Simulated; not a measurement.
# SnPdK2Se4, r2SCAN with spin-orbit coupling: a self-consistent calculation at fixed positions

Program: an electronic-structure code (development build), plane waves with its own PAW datasets. The cell is a known structure type with other elements put in, then strained and with its atoms displaced. It was generated, and needn't be a real material.

## Input

Lengths are in Å, energies in eV and positions fractional. Keys for the starting density, mixing and convergence are left out.

```yaml
crystal:
  lattice:
    - [-4.189803, 4.057745, 3.5196]
    - [4.104283, -3.842677, 3.170639]
    - [3.943293, 3.596167, -3.269922]
  atoms:
    - { symbol: Sn, position: [0.469489, 0.480818, 0.960763] }
    - { symbol: Pd, position: [0.008334, 0.968987, 0.966849] }
    - { symbol: K, position: [0.52035, 0.010161, 0.507305] }
    - { symbol: K, position: [0.999455, 0.50046, 0.516408] }
    - { symbol: Se, position: [0.59394, 0.636879, 0.703898] }
    - { symbol: Se, position: [0.469687, 0.100491, 0.01604] }
    - { symbol: Se, position: [0.891891, 0.888636, 0.357053] }
    - { symbol: Se, position: [0.079812, 0.424808, 0.019262] }
kpoints:
  mp_grid: { grid: [4, 4, 4], shift: [0.5, 0.5, 0.0] }
magnetization:
  noncollinear: true
  spin_orbit: true
scf:
  occupations: { method: fermi_dirac }
hamiltonian:
  pseudopotentials: { kind: paw_fr }
  xc: r2scan
basis:
  ecutwfc: 500
```

## Result

- Free energy: -37994.5530 eV per cell, -4749.3191 eV per atom (its zero depends on the PAW datasets)
- Energy extrapolated to zero smearing: -37994.4800 eV per cell
- Valence electrons: 114
- k-points at the start of the run: 32
- Spin: spinor wavefunctions, with every site's spin moment under 0.01 μB

Electrons near each atom are the smooth valence density's integral over a sphere (radii in Å: Sn 1.40, Pd 1.40, K 1.40, Se 1.40). The spheres may overlap, only waves up to 11 Å⁻¹ are summed, and the values aren't ionic charges.

| Atom | Electrons |
|---|---|
| Sn 1 | 12.46 |
| Pd 2 | 17.25 |
| K 3 | 7.88 |
| K 4 | 7.87 |
| Se 5 | 15.47 |
| Se 6 | 15.05 |
| Se 7 | 14.97 |
| Se 8 | 14.98 |

Long-wave Fourier components of the smooth valence density, as its integral over the cell times exp(-iG·r), in electrons:

| h k l | d, Å | Re | Im |
|---|---|---|---|
| 1 -1 0 | 5.711 | 22.4 | 2.24 |
| 0 0 1 | 5.370 | 27.1 | 6.32 |
| 1 0 -1 | 5.192 | 0.37 | -1.97 |
| 1 0 0 | 5.192 | 2.28 | 5.16 |
| 0 1 0 | 5.081 | 4.39 | 6.12 |
| 0 1 -1 | 4.874 | 3.73 | -4.34 |
| 1 -1 -1 | 4.017 | 10.6 | -10.4 |
| 1 -1 1 | 3.816 | 5.06 | 4.97 |
| 1 1 -1 | 3.339 | -12.2 | -1.08 |
| 2 -1 -1 | 3.272 | 0.24 | 29.1 |
| 2 -1 0 | 3.215 | 6.48 | 24.7 |
| 1 -2 0 | 3.136 | 6.15 | -44.5 |
| 0 1 1 | 3.090 | -4.69 | -30.0 |
| 1 0 -2 | 3.065 | 12.2 | -28.9 |

This state isn't known to be the ground state.
